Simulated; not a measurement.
# Ba2F2Zn2Sb2, PBE with spin-orbit coupling: a self-consistent calculation at fixed positions

Program: an electronic-structure code (development build), plane waves with its own PAW datasets. The cell is strained, with displaced atoms. It was generated, and needn't be a real material.

## Input

Lengths are in Å, energies in eV and positions fractional. Keys for the starting density, mixing and convergence are left out.

```yaml
crystal:
  lattice:
    - [4.464719, -0.002112, -0.001953]
    - [-0.002112, 4.477994, -0.004657]
    - [-0.004302, -0.010262, 9.889511]
  atoms:
    - { symbol: Ba, position: [0.770516, 0.745836, 0.327892] }
    - { symbol: Ba, position: [0.20638, 0.282885, 0.661324] }
    - { symbol: F, position: [0.285444, 0.741933, 0.502523] }
    - { symbol: F, position: [0.735829, 0.188027, 0.492298] }
    - { symbol: Zn, position: [0.225705, 0.762646, 0.001458] }
    - { symbol: Zn, position: [0.723687, 0.28243, 0.002419] }
    - { symbol: Sb, position: [0.195507, 0.214236, 0.148764] }
    - { symbol: Sb, position: [0.773051, 0.717978, 0.82627] }
kpoints:
  mp_grid: { grid: [4, 4, 2], shift: [0.0, 0.0, 0.5] }
magnetization:
  noncollinear: true
  spin_orbit: true
scf:
  occupations: { method: gaussian, width: 0.0279 }
hamiltonian:
  pseudopotentials: { kind: paw_fr }
  xc: pbe
basis:
  ecutwfc: 420
```

## Result

- Free energy: -33145.2785 eV per cell, -4143.1598 eV per atom (its zero depends on the PAW datasets)
- Energy extrapolated to zero smearing: -33145.2785 eV per cell
- Valence electrons: 88
- k-points at the start of the run: 16
- Spin: spinor wavefunctions, with every site's spin moment under 0.01 μB

Electrons near each atom are the smooth valence density's integral over a sphere (radii in Å: Ba 1.40, F 0.96, Zn 1.40, Sb 1.40). The spheres may overlap, only waves up to 11 Å⁻¹ are summed, and the values aren't ionic charges.

| Atom | Electrons |
|---|---|
| Ba 1 | 7.34 |
| Ba 2 | 7.35 |
| F 3 | 6.67 |
| F 4 | 6.68 |
| Zn 5 | 11.26 |
| Zn 6 | 11.25 |
| Sb 7 | 13.33 |
| Sb 8 | 13.26 |

Long-wave Fourier components of the smooth valence density, as its integral over the cell times exp(-iG·r), in electrons:

| h k l | d, Å | Re | Im |
|---|---|---|---|
| 0 0 1 | 9.889 | 15.4 | 0.41 |
| 0 0 2 | 4.945 | 16.7 | -2.16 |
| 0 1 0 | 4.478 | -0.19 | 0.81 |
| 1 0 0 | 4.465 | 5.79 | 0.83 |
| 0 1 -1 | 4.082 | 7.51 | 3.44 |
| 0 1 1 | 4.076 | -11.9 | -6.31 |
| 1 0 -1 | 4.071 | 12.4 | -0.09 |
| 1 0 1 | 4.068 | -5.01 | -1.99 |
| 0 1 -2 | 3.323 | 24.8 | 0.17 |
| 0 1 2 | 3.316 | -21.3 | -5.26 |
| 1 0 -2 | 3.315 | 19.5 | -0.75 |
| 1 0 2 | 3.312 | -28.4 | -5.75 |
| 0 0 3 | 3.296 | -4.50 | -4.84 |
| 1 -1 0 | 3.163 | -2.38 | -2.83 |

This state isn't known to be the ground state.
